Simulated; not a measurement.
# O3CoLa, HSE06: a self-consistent calculation at fixed positions

Program: an electronic-structure code (development build), plane waves with its own PAW datasets. The cell is a known structure type with other elements put in, at an estimated volume. It was generated, and needn't be a real material.

## Input

Lengths are in Å, energies in eV and positions fractional. Keys for the starting density, mixing and convergence are left out.

```yaml
crystal:
  lattice:
    - [3.787752, 0.0, 0.0]
    - [0.0, 3.787752, 0.0]
    - [0.0, 0.0, 3.787752]
  atoms:
    - { symbol: O, position: [0.5, 0.5, 0.0], spin: 0.0 }
    - { symbol: O, position: [0.0, 0.5, 0.5], spin: 0.0 }
    - { symbol: O, position: [0.5, 0.0, 0.5], spin: 0.0 }
    - { symbol: Co, position: [0.5, 0.5, 0.5], spin: 3.0 }
    - { symbol: La, position: [0.0, 0.0, 0.0], spin: 0.0 }
kpoints:
  mp_grid: { grid: [5, 5, 5], shift: [0, 0, 0] }
magnetization:
  spin_polarized: true
scf:
  occupations: { method: gaussian, width: 0.0418 }
hamiltonian:
  pseudopotentials: { kind: paw }
  xc: hse06
basis:
  ecutwfc: 420
```

## Result

- Free energy: -13084.8203 eV per cell, -2616.9641 eV per atom (its zero depends on the PAW datasets)
- Energy extrapolated to zero smearing: -13084.8203 eV per cell
- Valence electrons: 46
- k-points at the start of the run: 10
- Spin: collinear, with every site's spin moment under 0.01 μB

Electrons near each atom are the smooth valence density's integral over a sphere (radii in Å: O 0.95, Co 1.39, La 1.40). The spheres may overlap, only waves up to 11 Å⁻¹ are summed, and the values aren't ionic charges.

| Atom | Electrons |
|---|---|
| O 1 | 5.77 |
| O 2 | 5.77 |
| O 3 | 5.77 |
| Co 4 | 18.00 |
| La 5 | 8.08 |

Long-wave Fourier components of the smooth valence density, as its integral over the cell times exp(-iG·r), in electrons:

| h k l | d, Å | Re | Im |
|---|---|---|---|
| 0 0 1 | 3.788 | -13.2 | 0.00 |
| 0 1 0 | 3.788 | -13.2 | 0.00 |
| 1 0 0 | 3.788 | -13.2 | 0.00 |
| 0 1 1 | 2.678 | 10.7 | 0.00 |
| 0 1 -1 | 2.678 | 10.7 | 0.00 |
| 1 0 1 | 2.678 | 10.7 | 0.00 |
| 1 0 -1 | 2.678 | 10.7 | 0.00 |
| 1 1 0 | 2.678 | 10.7 | 0.00 |
| 1 -1 0 | 2.678 | 10.7 | 0.00 |
| 1 1 1 | 2.187 | 1.97 | 0.00 |
| 1 1 -1 | 2.187 | 1.97 | 0.00 |
| 1 -1 1 | 2.187 | 1.97 | 0.00 |
| 1 -1 -1 | 2.187 | 1.97 | 0.00 |
| 0 0 2 | 1.894 | 18.5 | 0.00 |

This state isn't known to be the ground state. A hybrid can settle in a wrong state on a partly filled d or f shell, so these values are doubtful.
